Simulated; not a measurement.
# GaCu, a composed functional: a self-consistent calculation at fixed positions

Program: an electronic-structure code (development build), plane waves with its own PAW datasets. The cell is a known structure type with other elements put in, then strained and with its atoms displaced. It was generated, and needn't be a real material.

## Input

Lengths are in Å, energies in eV and positions fractional. Keys for the starting density, mixing and convergence are left out.

```yaml
crystal:
  lattice:
    - [2.910403, -0.027094, 0.070076]
    - [-0.027094, 2.96004, 0.025931]
    - [0.070076, 0.025931, 2.982549]
  atoms:
    - { symbol: Ga, position: [0.622486, 0.465903, 0.424943] }
    - { symbol: Cu, position: [0.034267, 0.876654, 0.021949] }
kpoints:
  mp_grid: { grid: [6, 6, 6], shift: [0.0, 0.5, 0.0] }
magnetization:
  spin_polarized: false
scf:
  occupations: { method: fermi_dirac }
  lower_state_search: "off"
hamiltonian:
  pseudopotentials: { kind: paw }
  xc:
    exchange: { pbe: { weight: 1.0, kappa: 1.209, mu: 0.2065 } }
    correlation: pbe
basis:
  ecutwfc: 420
```

## Result

- Free energy: -10402.2842 eV per cell, -5201.1421 eV per atom (its zero depends on the PAW datasets)
- Energy extrapolated to zero smearing: -10402.2757 eV per cell
- Valence electrons: 32
- k-points at the start of the run: 108
- Spin: not polarised

Electrons near each atom are the smooth valence density's integral over a sphere (radii in Å: Ga 1.40, Cu 1.40). The spheres may overlap, only waves up to 11 Å⁻¹ are summed, and the values aren't ionic charges.

| Atom | Electrons |
|---|---|
| Ga 1 | 12.59 |
| Cu 2 | 19.03 |

Long-wave Fourier components of the smooth valence density, as its integral over the cell times exp(-iG·r), in electrons:

| h k l | d, Å | Re | Im |
|---|---|---|---|
| 0 0 1 | 2.980 | 6.32 | -6.16 |
| 0 1 0 | 2.959 | 1.51 | 8.25 |
| 1 0 0 | 2.908 | 7.63 | 3.19 |
| 1 0 1 | 2.132 | 18.1 | -6.25 |
| 0 1 1 | 2.119 | 15.1 | 11.6 |
| 1 -1 0 | 2.094 | 10.4 | -15.8 |
| 0 1 -1 | 2.081 | 14.0 | 7.44 |
| 1 1 0 | 2.054 | 15.7 | 2.45 |
| 1 0 -1 | 2.033 | 13.7 | -7.45 |
| 1 -1 1 | 1.731 | -1.08 | -6.05 |
| 1 1 1 | 1.729 | 3.01 | 4.62 |
| 1 -1 -1 | 1.696 | 5.79 | -1.40 |
| 1 1 -1 | 1.656 | 4.29 | 11.2 |
| 0 0 2 | 1.490 | 11.3 | 1.99 |

This state isn't known to be the ground state.
